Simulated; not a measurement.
# Sr2ZnN2, PBE: a self-consistent calculation at fixed positions

Program: an electronic-structure code (development build), plane waves with its own PAW datasets. The cell is a slab in vacuum. It was generated, and needn't be a real material.

## Input

Lengths are in Å, energies in eV and positions fractional. Keys for the starting density, mixing and convergence are left out.

```yaml
crystal:
  lattice:
    - [5.510725, 0.0, 0.0]
    - [-0.00478, 7.095131, 0.0]
    - [0.0, 0.0, 13.355262]
  atoms:
    - { symbol: Sr, position: [0.242627, 0.35866, 0.029221] }
    - { symbol: Sr, position: [0.25372, 0.805031, 0.157697] }
    - { symbol: Zn, position: [0.734021, 0.067154, 0.09982] }
    - { symbol: "N", position: [0.748125, 0.833666, 0.148554] }
    - { symbol: "N", position: [0.738102, 0.320722, 0.035612] }
kpoints:
  mp_grid: { grid: [3, 3, 1], shift: [0.0, 0.5, 0.0] }
magnetization:
  spin_polarized: false
scf:
  occupations: { method: cold, width: 0.0273 }
  lower_state_search: "off"
hamiltonian:
  pseudopotentials: { kind: paw }
  xc: pbe
basis:
  ecutwfc: 420
```

## Result

- Free energy: -11171.6460 eV per cell, -2234.3292 eV per atom (its zero depends on the PAW datasets)
- Energy extrapolated to zero smearing: -11171.6452 eV per cell
- Valence electrons: 42
- k-points at the start of the run: 5
- Spin: not polarised

Electrons near each atom are the smooth valence density's integral over a sphere (radii in Å: Sr 1.40, Zn 1.40, N 1.02). The spheres may overlap, only waves up to 11 Å⁻¹ are summed, and the values aren't ionic charges.

| Atom | Electrons |
|---|---|
| Sr 1 | 7.94 |
| Sr 2 | 7.95 |
| Zn 3 | 11.80 |
| N 4 | 4.61 |
| N 5 | 4.47 |

Long-wave Fourier components of the smooth valence density, as its integral over the cell times exp(-iG·r), in electrons:

| h k l | d, Å | Re | Im |
|---|---|---|---|
| 0 0 1 | 13.355 | 31.8 | -21.7 |
| 0 1 0 | 7.095 | 8.11 | -3.40 |
| 0 0 2 | 6.678 | 10.7 | -27.6 |
| 0 1 1 | 6.266 | 8.84 | -15.9 |
| 0 1 -1 | 6.266 | -0.80 | 1.30 |
| 1 0 0 | 5.511 | -1.34 | 5.98 |
| 1 0 1 | 5.094 | 2.81 | 5.95 |
| 1 0 -1 | 5.094 | -4.83 | 4.31 |
| 0 1 2 | 4.863 | -2.48 | -24.5 |
| 0 1 -2 | 4.863 | -6.74 | -3.11 |
| 0 0 3 | 4.452 | -4.66 | -18.3 |
| 1 -1 0 | 4.354 | -6.17 | 10.7 |
| 1 1 0 | 4.351 | 4.13 | 11.3 |
| 1 0 2 | 4.250 | 6.85 | 3.40 |

This state isn't known to be the ground state.
